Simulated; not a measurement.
# Ho2Fe10, PBE: a self-consistent calculation at fixed positions

Program: an electronic-structure code (development build), plane waves with its own PAW datasets. The cell matches entry 1524974 of the Crystallography Open Database, at 0.987 times its volume per atom.

## Input

Lengths are in Å, energies in eV and positions fractional. Keys for the starting density, mixing and convergence are left out.

```yaml
crystal:
  lattice:
    - [2.4192727, 4.19029979, 0.0]
    - [7.25781811, -4.19029979, 0.0]
    - [0.0, 0.0, 4.08190044]
  atoms:
    - { symbol: Ho, position: [0.0, 0.0, 0.0] }
    - { symbol: Ho, position: [0.5, 0.5, 0.0] }
    - { symbol: Fe, position: [0.0, 0.3333, 0.0] }
    - { symbol: Fe, position: [0.5, 0.8333, 0.0] }
    - { symbol: Fe, position: [0.49995, 0.16665, 0.0] }
    - { symbol: Fe, position: [0.99995, 0.66665, 0.0] }
    - { symbol: Fe, position: [0.25, 0.25, 0.5] }
    - { symbol: Fe, position: [0.75, 0.75, 0.5] }
    - { symbol: Fe, position: [0.0, 0.5, 0.5] }
    - { symbol: Fe, position: [0.5, 0.0, 0.5] }
    - { symbol: Fe, position: [0.25, 0.75, 0.5] }
    - { symbol: Fe, position: [0.75, 0.25, 0.5] }
kpoints:
  mp_grid: { grid: [4, 2, 5], shift: [0.0, 0.0, 0.5] }
magnetization:
  spin_polarized: true
scf:
  occupations: { method: fermi_dirac }
hamiltonian:
  pseudopotentials: { kind: paw }
  xc: pbe
basis:
  ecutwfc: 420
```

## Result

- Free energy: -67443.4407 eV per cell, -5620.2867 eV per atom (its zero depends on the PAW datasets)
- Energy extrapolated to zero smearing: -67443.2031 eV per cell
- Valence electrons: 202
- k-points at the start of the run: 22 (the crystal's symmetry wasn't imposed)
- Spin: collinear

Electrons near each atom are the smooth valence density's integral over a sphere (radii in Å: Ho 1.40, Fe 1.40). The spheres may overlap, only waves up to 11 Å⁻¹ are summed, and the values aren't ionic charges. The spin moments are the program's own, from other spheres that don't overlap.

| Atom | Electrons | Spin moment, μB |
|---|---|---|
| Ho 1 | 19.02 | 3.67 |
| Ho 2 | 19.02 | 3.67 |
| Fe 3 | 15.99 | 2.09 |
| Fe 4 | 15.99 | 2.09 |
| Fe 5 | 15.99 | 2.09 |
| Fe 6 | 15.99 | 2.09 |
| Fe 7 | 16.05 | 1.91 |
| Fe 8 | 16.05 | 1.91 |
| Fe 9 | 16.05 | 1.87 |
| Fe 10 | 16.05 | 1.87 |
| Fe 11 | 16.05 | 1.91 |
| Fe 12 | 16.05 | 1.91 |

Long-wave Fourier components of the smooth valence density, as its integral over the cell times exp(-iG·r), in electrons:

| h k l | d, Å | Re | Im |
|---|---|---|---|
| 0 2 0 | 4.190 | -20.7 | -0.01 |
| 1 1 0 | 4.190 | -20.7 | -0.01 |
| 1 -1 0 | 4.190 | -20.7 | 0.00 |
| 0 0 1 | 4.082 | 5.83 | 0.00 |
| 0 2 1 | 2.924 | 26.5 | -0.01 |
| 0 2 -1 | 2.924 | 26.5 | -0.01 |
| 1 1 1 | 2.924 | 26.5 | -0.01 |
| 1 1 -1 | 2.924 | 26.5 | -0.01 |
| 1 -1 1 | 2.924 | 26.5 | 0.00 |
| 1 -1 -1 | 2.924 | 26.5 | 0.00 |
| 1 3 0 | 2.419 | 42.4 | 0.02 |
| 1 -3 0 | 2.419 | 42.4 | -0.01 |
| 2 0 0 | 2.419 | 42.4 | 0.01 |
| 0 4 0 | 2.095 | 54.5 | -0.01 |

This state isn't known to be the ground state. An open f shell has many self-consistent states, and a run often ends in a higher one.
